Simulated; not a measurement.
# RuBi2O3I, PBE0: a self-consistent calculation at fixed positions

Program: an electronic-structure code (development build), plane waves with its own PAW datasets. The cell is a crystal's, with a point defect. It was generated, and needn't be a real material.

## Input

Lengths are in Å, energies in eV and positions fractional. Keys for the starting density, mixing and convergence are left out.

```yaml
crystal:
  lattice:
    - [3.921447, -0.051648, 0.000172]
    - [-0.051648, 3.894126, 0.011589]
    - [0.000419, 0.028275, 9.254622]
  atoms:
    - { symbol: Ru, position: [0.00898, 0.007305, 0.99891] }
    - { symbol: Bi, position: [0.476676, 0.505605, 0.745202] }
    - { symbol: Bi, position: [0.510726, 0.509428, 0.263205] }
    - { symbol: O, position: [0.487326, 0.993898, 0.858276] }
    - { symbol: O, position: [0.988478, 0.505873, 0.856417] }
    - { symbol: O, position: [0.534175, 0.008553, 0.155058] }
    - { symbol: I, position: [0.017177, 0.997889, 0.498829] }
kpoints:
  mp_grid: { grid: [3, 3, 1], shift: [0, 0, 0] }
magnetization:
  spin_polarized: false
scf:
  occupations: { method: gaussian, width: 0.0847 }
hamiltonian:
  pseudopotentials: { kind: paw }
  xc: pbe0
total_charge: 1
basis:
  ecutwfc: 420
```

## Result

The hybrid ran on the mesh above. Its free energy and density were then corrected to a 5×5×2 mesh, by adding the change that a PBE run showed between the two meshes.

- Free energy: -39897.3226 eV per cell, -5699.6175 eV per atom (its zero depends on the PAW datasets)
- Valence electrons: 80
- k-points at the start of the run: 5
- Spin: not polarised

Electrons near each atom are the smooth valence density's integral over a sphere (radii in Å: Ru 1.40, Bi 1.40, O 0.95, I 1.40). The spheres may overlap, only waves up to 11 Å⁻¹ are summed, and the values aren't ionic charges.

| Atom | Electrons |
|---|---|
| Ru 1 | 14.33 |
| Bi 2 | 12.67 |
| Bi 3 | 12.50 |
| O 4 | 5.62 |
| O 5 | 5.61 |
| O 6 | 5.61 |
| I 7 | 15.02 |

Long-wave Fourier components of the smooth valence density, as its integral over the cell times exp(-iG·r), in electrons:

| h k l | d, Å | Re | Im |
|---|---|---|---|
| 0 0 1 | 9.255 | 8.05 | 4.37 |
| 0 0 2 | 4.627 | -0.01 | 6.99 |
| 1 0 0 | 3.920 | -0.75 | -1.69 |
| 0 1 0 | 3.893 | 9.32 | 0.60 |
| 1 0 1 | 3.610 | 0.56 | 5.20 |
| 1 0 -1 | 3.610 | -5.14 | -2.81 |
| 0 1 1 | 3.596 | 2.90 | -4.90 |
| 0 1 -1 | 3.581 | 3.53 | 3.57 |
| 0 0 3 | 3.085 | -10.5 | 2.72 |
| 1 0 2 | 2.991 | 37.1 | 2.21 |
| 1 0 -2 | 2.991 | 35.5 | -4.92 |
| 0 1 2 | 2.988 | 32.7 | -5.57 |
| 0 1 -2 | 2.970 | 33.8 | 3.56 |
| 1 -1 0 | 2.800 | 20.0 | 0.11 |

This state isn't known to be the ground state.
